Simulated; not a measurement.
# O, r2SCAN: a self-consistent calculation at fixed positions

Program: an electronic-structure code (development build), plane waves with its own PAW datasets. The system is an isolated atom, molecule or cluster in a periodic box.

## Input

Lengths are in Å, energies in eV and positions fractional. Keys for the starting density, mixing and convergence are left out.

```yaml
crystal:
  lattice:
    - [10.696937, 0.0, 0.0]
    - [0.0, 11.123876, 0.0]
    - [0.0, 0.0, 11.645732]
  atoms:
    - { symbol: O, position: [0.702499, 0.742892, 0.122356] }
kpoints:
  mp_grid: { grid: [1, 1, 1], shift: [0.0, 0.0, 0.0] }
magnetization:
  spin_polarized: false
scf:
  occupations: { method: fermi_dirac }
  lower_state_search: "off"
hamiltonian:
  pseudopotentials: { kind: paw }
  xc: r2scan
basis:
  ecutwfc: 500
```

## Result

- Free energy: -560.6442 eV per cell, -560.6442 eV per atom (its zero depends on the PAW datasets)
- Energy extrapolated to zero smearing: -560.4533 eV per cell
- Valence electrons: 6
- k-points at the start of the run: 1
- Spin: not polarised

Electrons near each atom are the smooth valence density's integral over a sphere (radii in Å: O 0.95). The spheres may overlap, only waves up to 11 Å⁻¹ are summed, and the values aren't ionic charges.

| Atom | Electrons |
|---|---|
| O 1 | 5.02 |

Long-wave Fourier components of the smooth valence density, as its integral over the cell times exp(-iG·r), in electrons:

| h k l | d, Å | Re | Im |
|---|---|---|---|
| 0 0 1 | 11.646 | 4.20 | -4.06 |
| 0 1 0 | 11.124 | -0.26 | 5.83 |
| 1 0 0 | 10.697 | -1.71 | 5.56 |
| 0 1 1 | 8.044 | 3.77 | 4.26 |
| 0 1 -1 | 8.044 | -4.13 | 3.90 |
| 1 0 1 | 7.878 | 2.57 | 5.05 |
| 1 0 -1 | 7.878 | -4.97 | 2.74 |
| 1 1 0 | 7.710 | -5.33 | -1.90 |
| 1 -1 0 | 7.710 | 5.48 | 1.42 |
| 1 1 1 | 6.429 | -5.02 | 2.28 |
| 1 1 -1 | 6.429 | -2.44 | -4.95 |
| 1 -1 1 | 6.429 | 4.80 | -2.72 |
| 1 -1 -1 | 6.429 | 2.88 | 4.71 |
| 0 0 2 | 5.823 | 0.18 | -5.42 |

This state isn't known to be the ground state.
